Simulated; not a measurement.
# Gd2Mg6, PBE: a self-consistent calculation at fixed positions

Program: an electronic-structure code (development build), plane waves with its own PAW datasets. The cell matches entry 1523327 of the Crystallography Open Database, at 1.002 times its volume per atom.

## Input

Lengths are in Å, energies in eV and positions fractional. Keys for the starting density, mixing and convergence are left out.

```yaml
crystal:
  lattice:
    - [0.0, 3.65690542, 3.65690542]
    - [7.31381084, 0.0, 7.31381084]
    - [3.65690542, 3.65690542, 0.0]
  atoms:
    - { symbol: Gd, position: [0.0, 0.0, 0.0] }
    - { symbol: Gd, position: [0.0, 0.5, 0.0] }
    - { symbol: Mg, position: [0.5, 0.25, 0.5] }
    - { symbol: Mg, position: [0.5, 0.75, 0.5] }
    - { symbol: Mg, position: [0.25, 0.125, 0.25] }
    - { symbol: Mg, position: [0.25, 0.625, 0.25] }
    - { symbol: Mg, position: [0.75, 0.375, 0.75] }
    - { symbol: Mg, position: [0.75, 0.875, 0.75] }
kpoints:
  mp_grid: { grid: [4, 2, 4], shift: [0.0, 0.0, 0.0] }
magnetization:
  spin_polarized: true
scf:
  occupations: { method: fermi_dirac, width: 0.1004 }
hamiltonian:
  pseudopotentials: { kind: paw }
  xc: pbe
basis:
  ecutwfc: 420
```

## Result

- Free energy: -30208.1090 eV per cell, -3776.0136 eV per atom (its zero depends on the PAW datasets)
- Energy extrapolated to zero smearing: -30208.0470 eV per cell
- Valence electrons: 96
- k-points at the start of the run: 20 (the crystal's symmetry wasn't imposed)
- Spin: collinear
- Total spin moment of the cell: about 0.0 μB

Electrons near each atom are the smooth valence density's integral over a sphere (radii in Å: Gd 1.40, Mg 1.40). The spheres may overlap, only waves up to 11 Å⁻¹ are summed, and the values aren't ionic charges. The spin moments are the program's own, from other spheres that don't overlap.

| Atom | Electrons | Spin moment, μB |
|---|---|---|
| Gd 1 | 15.76 | -7.11 |
| Gd 2 | 15.76 | 7.11 |
| Mg 3 | 8.89 | 0.00 |
| Mg 4 | 8.89 | 0.00 |
| Mg 5 | 8.95 | 0.00 |
| Mg 6 | 8.95 | 0.00 |
| Mg 7 | 8.95 | 0.00 |
| Mg 8 | 8.95 | 0.00 |

Long-wave Fourier components of the smooth valence density, as its integral over the cell times exp(-iG·r), in electrons:

| h k l | d, Å | Re | Im |
|---|---|---|---|
| 0 0 1 | 4.223 | 9.99 | 0.00 |
| 0 2 0 | 4.223 | 9.99 | 0.00 |
| 1 0 0 | 4.223 | 9.99 | 0.00 |
| 1 2 1 | 4.223 | 9.99 | 0.00 |
| 0 2 1 | 3.657 | 8.63 | 0.00 |
| 1 0 1 | 3.657 | 8.63 | 0.00 |
| 1 2 0 | 3.657 | 8.63 | 0.00 |
| 0 2 -1 | 2.586 | 57.5 | 0.00 |
| 1 0 -1 | 2.586 | 57.5 | 0.00 |
| 1 2 2 | 2.586 | 57.5 | 0.00 |
| 1 4 1 | 2.586 | 57.5 | 0.00 |
| 1 -2 0 | 2.586 | 57.5 | 0.00 |
| 2 2 1 | 2.586 | 57.5 | 0.00 |
| 0 2 2 | 2.205 | 2.97 | 0.00 |

This state isn't known to be the ground state.
